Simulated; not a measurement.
# Ag2P2Eu2, a composed functional: a self-consistent calculation at fixed positions

Program: an electronic-structure code (development build), plane waves with its own PAW datasets. The cell is strained, with displaced atoms. It was generated, and needn't be a real material.

## Input

Lengths are in Å, energies in eV and positions fractional. Keys for the starting density, mixing and convergence are left out.

```yaml
crystal:
  lattice:
    - [2.132881, 3.762724, 0.001085]
    - [-2.188723, 3.794965, 0.003043]
    - [-0.003589, 0.004368, 7.988721]
  atoms:
    - { symbol: Ag, position: [0.358591, 0.316743, 0.749235] }
    - { symbol: Ag, position: [0.675865, 0.640442, 0.252134] }
    - { symbol: P, position: [0.322528, 0.355744, 0.256205] }
    - { symbol: P, position: [0.67788, 0.657988, 0.752957] }
    - { symbol: Eu, position: [0.025191, 0.003916, 0.983086] }
    - { symbol: Eu, position: [0.962896, 0.993268, 0.489175] }
kpoints:
  mp_grid: { grid: [5, 5, 3], shift: [0.5, 0.5, 0.0] }
magnetization:
  spin_polarized: false
scf:
  occupations: { method: fermi_dirac }
  lower_state_search: standard
hamiltonian:
  pseudopotentials: { kind: paw }
  xc: { exchange: r2scan, correlation: pbesol }
basis:
  ecutwfc: 500
```

## Result

- Free energy: -34321.3790 eV per cell, -5720.2298 eV per atom (its zero depends on the PAW datasets)
- Energy extrapolated to zero smearing: -34321.2205 eV per cell
- Valence electrons: 82
- k-points at the start of the run: 38
- Spin: not polarised

Electrons near each atom are the smooth valence density's integral over a sphere (radii in Å: Ag 1.40, P 1.39, Eu 1.40). The spheres may overlap, only waves up to 11 Å⁻¹ are summed, and the values aren't ionic charges.

| Atom | Electrons |
|---|---|
| Ag 1 | 18.30 |
| Ag 2 | 18.31 |
| P 3 | 4.67 |
| P 4 | 4.66 |
| Eu 5 | 14.71 |
| Eu 6 | 14.72 |

Long-wave Fourier components of the smooth valence density, as its integral over the cell times exp(-iG·r), in electrons:

| h k l | d, Å | Re | Im |
|---|---|---|---|
| 0 0 1 | 7.989 | -0.47 | 0.58 |
| 0 0 2 | 3.994 | -12.2 | 4.77 |
| 1 1 0 | 3.779 | 7.24 | 0.83 |
| 0 1 0 | 3.776 | 4.55 | -1.72 |
| 1 0 0 | 3.728 | 4.31 | 2.55 |
| 1 1 1 | 3.417 | -20.0 | -5.29 |
| 0 1 1 | 3.415 | 19.6 | 3.03 |
| 1 1 -1 | 3.414 | 20.6 | -4.45 |
| 0 1 -1 | 3.412 | -19.3 | -4.40 |
| 1 0 -1 | 3.378 | -18.7 | -2.05 |
| 1 0 1 | 3.378 | 19.3 | -6.19 |
| 1 1 2 | 2.746 | 28.8 | 3.86 |
| 0 1 2 | 2.746 | 31.1 | 4.56 |
| 1 1 -2 | 2.744 | 28.0 | -1.84 |

This state isn't known to be the ground state.
